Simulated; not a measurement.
# As4Ca2Zn4, a composed functional: a self-consistent calculation at fixed positions

Program: an electronic-structure code (development build), plane waves with its own PAW datasets. The cell is a slab in vacuum. It was generated, and needn't be a real material.

## Input

Lengths are in Å, energies in eV and positions fractional. Keys for the starting density, mixing and convergence are left out.

```yaml
crystal:
  lattice:
    - [6.951292, 0.0, 0.0]
    - [0.076891, -4.034359, 0.0]
    - [0.0, 0.0, 15.557454]
  atoms:
    - { symbol: As, position: [0.256957, 0.562141, 0.043005] }
    - { symbol: As, position: [0.272064, 0.146557, 0.282164] }
    - { symbol: As, position: [0.714334, 0.101225, 0.108962] }
    - { symbol: As, position: [0.733455, 0.684399, 0.359971] }
    - { symbol: Ca, position: [0.979487, 0.563218, 0.211467] }
    - { symbol: Ca, position: [0.008705, 0.198158, 0.454113] }
    - { symbol: Zn, position: [0.655589, 0.583409, 0.05836] }
    - { symbol: Zn, position: [0.619217, 0.166456, 0.274795] }
    - { symbol: Zn, position: [0.36216, 0.110958, 0.120132] }
    - { symbol: Zn, position: [0.383438, 0.658574, 0.349991] }
kpoints:
  mp_grid: { grid: [3, 5, 1], shift: [0.0, 0.5, 0.0] }
magnetization:
  spin_polarized: false
scf:
  occupations: { method: fermi_dirac, width: 0.1028 }
  lower_state_search: "off"
hamiltonian:
  pseudopotentials: { kind: paw }
  xc:
    exchange: { pbe: { weight: 1.0, kappa: 0.978, mu: 0.2613 } }
    correlation: lda
basis:
  ecutwfc: 420
```

## Result

- Free energy: -36859.5036 eV per cell, -3685.9504 eV per atom (its zero depends on the PAW datasets)
- Energy extrapolated to zero smearing: -36859.4057 eV per cell
- Valence electrons: 128
- k-points at the start of the run: 8
- Spin: not polarised

Electrons near each atom are the smooth valence density's integral over a sphere (radii in Å: As 1.40, Ca 1.40, Zn 1.40). The spheres may overlap, only waves up to 11 Å⁻¹ are summed, and the values aren't ionic charges.

| Atom | Electrons |
|---|---|
| As 1 | 14.00 |
| As 2 | 14.36 |
| As 3 | 14.49 |
| As 4 | 14.23 |
| Ca 5 | 8.46 |
| Ca 6 | 8.31 |
| Zn 7 | 11.54 |
| Zn 8 | 11.36 |
| Zn 9 | 11.46 |
| Zn 10 | 11.38 |

Long-wave Fourier components of the smooth valence density, as its integral over the cell times exp(-iG·r), in electrons:

| h k l | d, Å | Re | Im |
|---|---|---|---|
| 0 0 1 | 15.557 | 17.3 | -84.7 |
| 0 0 2 | 7.779 | -6.29 | -5.34 |
| 1 0 0 | 6.950 | -19.6 | 1.13 |
| 1 0 1 | 6.346 | -10.4 | 13.2 |
| 1 0 -1 | 6.346 | -14.2 | -18.6 |
| 0 0 3 | 5.186 | 24.3 | -27.9 |
| 1 0 2 | 5.183 | 6.36 | 3.53 |
| 1 0 -2 | 5.183 | 4.25 | -1.85 |
| 1 0 3 | 4.156 | -8.77 | 2.20 |
| 1 0 -3 | 4.156 | -28.6 | -12.6 |
| 0 1 0 | 4.034 | -4.56 | -6.43 |
| 0 1 1 | 3.905 | -12.6 | -6.56 |
| 0 1 -1 | 3.905 | 2.52 | 0.53 |
| 0 0 4 | 3.889 | -10.2 | -37.6 |

This state isn't known to be the ground state.
